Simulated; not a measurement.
# Tl3Ga2, a composed functional: a self-consistent calculation at fixed positions

Program: an electronic-structure code (development build), plane waves with its own PAW datasets. The cell is a known structure type with other elements put in, at an estimated volume. It was generated, and needn't be a real material.

## Input

Lengths are in Å, energies in eV and positions fractional. Keys for the starting density, mixing and convergence are left out.

```yaml
crystal:
  lattice:
    - [2.662416, 4.611436, 0.0]
    - [-2.662416, 4.611436, 0.0]
    - [-2.662416, 1.537141, 5.647955]
  atoms:
    - { symbol: Tl, position: [0.405, 0.19, 0.215] }
    - { symbol: Tl, position: [0.595, 0.81, 0.785] }
    - { symbol: Tl, position: [0.0, 0.0, 0.0] }
    - { symbol: Ga, position: [0.8013, 0.3974, 0.4039] }
    - { symbol: Ga, position: [0.1987, 0.6026, 0.5961] }
kpoints:
  mp_grid: { grid: [4, 5, 3], shift: [0.5, 0.5, 0.5] }
magnetization:
  spin_polarized: false
scf:
  occupations: { method: fermi_dirac }
  lower_state_search: "off"
hamiltonian:
  pseudopotentials: { kind: paw }
  xc: { exchange: r2scan, correlation: pbe }
basis:
  ecutwfc: 500
```

## Result

- Free energy: -41948.4544 eV per cell, -8389.6909 eV per atom (its zero depends on the PAW datasets)
- Energy extrapolated to zero smearing: -41948.4275 eV per cell
- Valence electrons: 65
- k-points at the start of the run: 30
- Spin: not polarised

Electrons near each atom are the smooth valence density's integral over a sphere (radii in Å: Tl 1.40, Ga 1.40). The spheres may overlap, only waves up to 11 Å⁻¹ are summed, and the values aren't ionic charges.

| Atom | Electrons |
|---|---|
| Tl 1 | 11.24 |
| Tl 2 | 11.24 |
| Tl 3 | 11.19 |
| Ga 4 | 11.64 |
| Ga 5 | 11.64 |

Long-wave Fourier components of the smooth valence density, as its integral over the cell times exp(-iG·r), in electrons:

| h k l | d, Å | Re | Im |
|---|---|---|---|
| 0 0 1 | 5.648 | -3.66 | 0.00 |
| 1 1 0 | 4.450 | 0.59 | 0.00 |
| 0 1 1 | 4.450 | 0.60 | 0.00 |
| 1 0 0 | 4.450 | 0.59 | 0.00 |
| 0 1 0 | 4.050 | -1.07 | 0.00 |
| 1 0 -1 | 4.050 | -1.08 | 0.00 |
| 1 1 1 | 4.050 | -1.08 | 0.00 |
| 1 1 -1 | 3.120 | 1.82 | 0.00 |
| 0 1 2 | 3.120 | 1.83 | 0.00 |
| 1 0 1 | 3.120 | 1.82 | 0.00 |
| 0 0 2 | 2.824 | 0.97 | 0.00 |
| 0 1 -1 | 2.731 | 35.6 | 0.00 |
| 1 0 -2 | 2.731 | 35.6 | 0.00 |
| 1 1 2 | 2.731 | 35.6 | 0.00 |

This state isn't known to be the ground state.
